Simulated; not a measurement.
# Fe4Sb4Se4, r2SCAN: a self-consistent calculation at fixed positions

Program: an electronic-structure code (development build), plane waves with its own PAW datasets. The cell is a known structure type with other elements put in, at an estimated volume. It was generated, and needn't be a real material.

## Input

Lengths are in Å, energies in eV and positions fractional. Keys for the starting density, mixing and convergence are left out.

```yaml
crystal:
  lattice:
    - [6.266357, 0.0, 0.0]
    - [0.0, 6.266357, 0.0]
    - [0.0, 0.0, 6.266357]
  atoms:
    - { symbol: Fe, position: [0.2539, 0.7461, 0.2461] }
    - { symbol: Fe, position: [0.2461, 0.2539, 0.7461] }
    - { symbol: Fe, position: [0.7539, 0.7539, 0.7539] }
    - { symbol: Fe, position: [0.7461, 0.2461, 0.2539] }
    - { symbol: Sb, position: [0.12677, 0.12677, 0.12677] }
    - { symbol: Sb, position: [0.37323, 0.87323, 0.62677] }
    - { symbol: Sb, position: [0.62677, 0.37323, 0.87323] }
    - { symbol: Sb, position: [0.87323, 0.62677, 0.37323] }
    - { symbol: Se, position: [0.63232, 0.86768, 0.13232] }
    - { symbol: Se, position: [0.86768, 0.13232, 0.63232] }
    - { symbol: Se, position: [0.13232, 0.63232, 0.86768] }
    - { symbol: Se, position: [0.36768, 0.36768, 0.36768] }
kpoints:
  mp_grid: { grid: [3, 3, 3], shift: [0.5, 0.5, 0.5] }
magnetization:
  spin_polarized: false
scf:
  occupations: { method: fermi_dirac, width: 0.1496 }
  lower_state_search: "off"
hamiltonian:
  pseudopotentials: { kind: paw }
  xc: r2scan
basis:
  ecutwfc: 500
```

## Result

- Free energy: -65851.0782 eV per cell, -5487.5898 eV per atom (its zero depends on the PAW datasets)
- Energy extrapolated to zero smearing: -65850.3994 eV per cell
- Valence electrons: 188
- k-points at the start of the run: 4
- Spin: not polarised

Electrons near each atom are the smooth valence density's integral over a sphere (radii in Å: Fe 1.40, Sb 1.40, Se 1.40). The spheres may overlap, only waves up to 11 Å⁻¹ are summed, and the values aren't ionic charges.

| Atom | Electrons |
|---|---|
| Fe 1 | 15.63 |
| Fe 2 | 15.63 |
| Fe 3 | 15.63 |
| Fe 4 | 15.63 |
| Sb 5 | 13.13 |
| Sb 6 | 13.13 |
| Sb 7 | 13.13 |
| Sb 8 | 13.13 |
| Se 9 | 15.06 |
| Se 10 | 15.06 |
| Se 11 | 15.06 |
| Se 12 | 15.06 |

Long-wave Fourier components of the smooth valence density, as the integral over the cell of the density times exp(-iG·r), in electrons:

| h k l | d, Å | Re | Im |
|---|---|---|---|
| 0 1 1 | 4.431 | 0.00 | 4.63 |
| 0 1 -1 | 4.431 | 0.00 | 4.63 |
| 1 0 1 | 4.431 | 0.00 | 4.63 |
| 1 0 -1 | 4.431 | 0.00 | -4.63 |
| 1 1 0 | 4.431 | 0.00 | 4.63 |
| 1 -1 0 | 4.431 | 0.00 | 4.63 |
| 1 1 1 | 3.618 | -0.96 | -16.1 |
| 1 1 -1 | 3.618 | -0.96 | 16.1 |
| 1 -1 1 | 3.618 | -0.96 | 16.1 |
| 1 -1 -1 | 3.618 | -0.96 | -16.1 |
| 0 0 2 | 3.133 | -51.9 | 0.00 |
| 0 2 0 | 3.133 | -51.9 | 0.00 |
| 2 0 0 | 3.133 | -51.9 | 0.00 |
| 0 1 2 | 2.802 | 0.00 | -51.2 |

This state isn't known to be the ground state. Spin polarisation was switched off, and a magnetic state may lie much lower.
